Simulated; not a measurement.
# RbZn4Si3, r2SCAN: a self-consistent calculation at fixed positions

Program: an electronic-structure code (development build), plane waves with its own PAW datasets. The cell is disordered. It was generated, and needn't be a real material.

## Input

Lengths are in Å, energies in eV and positions fractional. Keys for the starting density, mixing and convergence are left out.

```yaml
crystal:
  lattice:
    - [5.905243, 0.216785, -0.508025]
    - [-0.293905, 5.517128, 1.057533]
    - [0.671374, 0.023943, 4.83293]
  atoms:
    - { symbol: Rb, position: [0.322728, 0.921208, 0.265784] }
    - { symbol: Zn, position: [0.815638, 0.974659, 0.478229] }
    - { symbol: Zn, position: [0.040176, 0.701827, 0.826083] }
    - { symbol: Zn, position: [0.131832, 0.231522, 0.730889] }
    - { symbol: Zn, position: [0.489394, 0.615639, 0.826967] }
    - { symbol: Si, position: [0.546279, 0.273156, 0.593038] }
    - { symbol: Si, position: [0.053097, 0.390227, 0.245357] }
    - { symbol: Si, position: [0.762644, 0.213378, 0.004788] }
kpoints:
  mp_grid: { grid: [3, 3, 4], shift: [0.5, 0.0, 0.5] }
magnetization:
  spin_polarized: false
scf:
  occupations: { method: fermi_dirac }
  lower_state_search: "off"
hamiltonian:
  pseudopotentials: { kind: paw }
  xc: r2scan
basis:
  ecutwfc: 500
```

## Result

- Free energy: -18493.7415 eV per cell, -2311.7177 eV per atom (its zero depends on the PAW datasets)
- Energy extrapolated to zero smearing: -18493.6941 eV per cell
- Valence electrons: 69
- k-points at the start of the run: 18
- Spin: not polarised

Electrons near each atom are the smooth valence density's integral over a sphere (radii in Å: Rb 1.40, Zn 1.40, Si 1.40). The spheres may overlap, only waves up to 11 Å⁻¹ are summed, and the values aren't ionic charges.

| Atom | Electrons |
|---|---|
| Rb 1 | 7.65 |
| Zn 2 | 11.33 |
| Zn 3 | 11.21 |
| Zn 4 | 11.38 |
| Zn 5 | 11.11 |
| Si 6 | 3.27 |
| Si 7 | 3.25 |
| Si 8 | 3.34 |

Long-wave Fourier components of the smooth valence density, as its integral over the cell times exp(-iG·r), in electrons:

| h k l | d, Å | Re | Im |
|---|---|---|---|
| 1 0 0 | 5.918 | 8.36 | -5.09 |
| 0 1 0 | 5.524 | 4.81 | 4.45 |
| 0 0 1 | 4.788 | -2.10 | 19.4 |
| 1 -1 0 | 4.127 | 6.92 | 9.54 |
| 0 1 1 | 4.005 | -15.8 | -6.44 |
| 1 1 0 | 3.955 | 4.29 | 1.62 |
| 1 0 1 | 3.835 | 2.39 | -2.10 |
| 1 0 -1 | 3.619 | -8.10 | -12.5 |
| 1 1 1 | 3.346 | 1.32 | -5.32 |
| 0 1 -1 | 3.325 | -11.4 | 17.3 |
| 1 -1 -1 | 3.288 | -1.93 | -18.9 |
| 1 -1 1 | 2.985 | -9.07 | 4.68 |
| 2 0 0 | 2.959 | 7.30 | -2.85 |
| 1 1 -1 | 2.819 | 2.02 | -6.39 |

This state isn't known to be the ground state.
